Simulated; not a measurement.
# V4Co4Si4, PBE: a self-consistent calculation at fixed positions

Program: an electronic-structure code (development build), plane waves with its own PAW datasets. The cell matches entry 8102916 of the Crystallography Open Database, at 1.029 times its volume per atom.

## Input

Lengths are in Å, energies in eV and positions fractional. Keys for the starting density, mixing and convergence are left out.

```yaml
crystal:
  lattice:
    - [6.011211, 0.0, 0.0]
    - [0.0, 3.631201, 0.0]
    - [0.0, 0.0, 6.922343]
  atoms:
    - { symbol: V, position: [0.025, 0.25, 0.82161] }
    - { symbol: V, position: [0.475, 0.75, 0.32161] }
    - { symbol: V, position: [0.525, 0.25, 0.67839] }
    - { symbol: V, position: [0.975, 0.75, 0.17839] }
    - { symbol: Co, position: [0.14461, 0.25, 0.4399] }
    - { symbol: Co, position: [0.35539, 0.75, 0.9399] }
    - { symbol: Co, position: [0.64461, 0.25, 0.0601] }
    - { symbol: Co, position: [0.85539, 0.75, 0.5601] }
    - { symbol: Si, position: [0.2666, 0.25, 0.1243] }
    - { symbol: Si, position: [0.2334, 0.75, 0.6243] }
    - { symbol: Si, position: [0.7666, 0.25, 0.3757] }
    - { symbol: Si, position: [0.7334, 0.75, 0.8757] }
kpoints:
  mp_grid: { grid: [3, 5, 3], shift: [0.5, 0.0, 0.5] }
magnetization:
  spin_polarized: false
scf:
  occupations: { method: fermi_dirac }
  lower_state_search: "off"
hamiltonian:
  pseudopotentials: { kind: paw }
  xc: pbe
basis:
  ecutwfc: 420
```

## Result

- Free energy: -34704.6238 eV per cell, -2892.0520 eV per atom (its zero depends on the PAW datasets)
- Energy extrapolated to zero smearing: -34704.4801 eV per cell
- Valence electrons: 136
- k-points at the start of the run: 12
- Spin: not polarised

Electrons near each atom are the smooth valence density's integral over a sphere (radii in Å: V 1.40, Co 1.39, Si 1.40). The spheres may overlap, only waves up to 11 Å⁻¹ are summed, and the values aren't ionic charges.

| Atom | Electrons |
|---|---|
| V 1 | 12.20 |
| V 2 | 12.20 |
| V 3 | 12.20 |
| V 4 | 12.20 |
| Co 5 | 17.25 |
| Co 6 | 17.25 |
| Co 7 | 17.25 |
| Co 8 | 17.25 |
| Si 9 | 4.05 |
| Si 10 | 4.05 |
| Si 11 | 4.05 |
| Si 12 | 4.05 |

Long-wave Fourier components of the smooth valence density, as its integral over the cell times exp(-iG·r), in electrons:

| h k l | d, Å | Re | Im |
|---|---|---|---|
| 1 0 1 | 4.539 | -16.4 | 0.00 |
| 1 0 -1 | 4.539 | -16.4 | 0.00 |
| 0 0 2 | 3.461 | 16.7 | 0.00 |
| 0 1 1 | 3.216 | 8.45 | 0.00 |
| 0 1 -1 | 3.216 | -8.45 | 0.00 |
| 2 0 0 | 3.006 | 14.9 | 0.00 |
| 1 0 2 | 2.999 | 27.0 | 0.00 |
| 1 0 -2 | 2.999 | -27.0 | 0.00 |
| 1 1 1 | 2.835 | 31.1 | 0.00 |
| 1 1 -1 | 2.835 | 31.1 | 0.00 |
| 1 -1 1 | 2.835 | -31.1 | 0.00 |
| 1 -1 -1 | 2.835 | -31.1 | 0.00 |
| 2 0 1 | 2.757 | -8.09 | 0.00 |
| 2 0 -1 | 2.757 | 8.09 | 0.00 |

This state isn't known to be the ground state.
